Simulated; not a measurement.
# As6Ru2, r2SCAN: a self-consistent calculation at fixed positions

Program: an electronic-structure code (development build), plane waves with its own PAW datasets. The cell is a known structure type with other elements put in, at an estimated volume. It was generated, and needn't be a real material.

## Input

Lengths are in Å, energies in eV and positions fractional. Keys for the starting density, mixing and convergence are left out.

```yaml
crystal:
  lattice:
    - [5.450404, 0.0, 0.0]
    - [0.0, 5.450404, 0.0]
    - [0.0, 0.0, 5.450404]
  atoms:
    - { symbol: As, position: [0.25, 0.0, 0.5] }
    - { symbol: As, position: [0.5, 0.75, 0.0] }
    - { symbol: As, position: [0.75, 0.0, 0.5] }
    - { symbol: As, position: [0.5, 0.25, 0.0] }
    - { symbol: As, position: [0.0, 0.5, 0.75] }
    - { symbol: As, position: [0.0, 0.5, 0.25] }
    - { symbol: Ru, position: [0.0, 0.0, 0.0] }
    - { symbol: Ru, position: [0.5, 0.5, 0.5] }
kpoints:
  mp_grid: { grid: [4, 4, 4], shift: [0.0, 0.0, 0.0] }
magnetization:
  spin_polarized: false
scf:
  occupations: { method: fermi_dirac }
  lower_state_search: "off"
hamiltonian:
  pseudopotentials: { kind: paw }
  xc: r2scan
basis:
  ecutwfc: 500
```

## Result

- Free energy: -40963.3401 eV per cell, -5120.4175 eV per atom (its zero depends on the PAW datasets)
- Energy extrapolated to zero smearing: -40963.2458 eV per cell
- Valence electrons: 122
- k-points at the start of the run: 10
- Spin: not polarised

Electrons near each atom are the smooth valence density's integral over a sphere (radii in Å: As 1.40, Ru 1.40). The spheres may overlap, only waves up to 11 Å⁻¹ are summed, and the values aren't ionic charges.

| Atom | Electrons |
|---|---|
| As 1 | 13.74 |
| As 2 | 13.74 |
| As 3 | 13.74 |
| As 4 | 13.74 |
| As 5 | 13.74 |
| As 6 | 13.74 |
| Ru 7 | 14.66 |
| Ru 8 | 14.66 |

Long-wave Fourier components of the smooth valence density, as its integral over the cell times exp(-iG·r), in electrons:

| h k l | d, Å | Re | Im |
|---|---|---|---|
| 0 1 1 | 3.854 | 0.31 | 0.00 |
| 0 1 -1 | 3.854 | 0.31 | 0.00 |
| 1 0 1 | 3.854 | 0.31 | 0.00 |
| 1 0 -1 | 3.854 | 0.31 | 0.00 |
| 1 1 0 | 3.854 | 0.31 | 0.00 |
| 1 -1 0 | 3.854 | 0.31 | 0.00 |
| 0 0 2 | 2.725 | 36.1 | 0.00 |
| 0 2 0 | 2.725 | 36.1 | 0.00 |
| 2 0 0 | 2.725 | 36.1 | 0.00 |
| 0 1 2 | 2.438 | 34.3 | 0.00 |
| 0 1 -2 | 2.438 | 34.3 | 0.00 |
| 0 2 1 | 2.438 | -34.3 | 0.00 |
| 0 2 -1 | 2.438 | -34.3 | 0.00 |
| 1 0 2 | 2.438 | -34.3 | 0.00 |

This state isn't known to be the ground state.
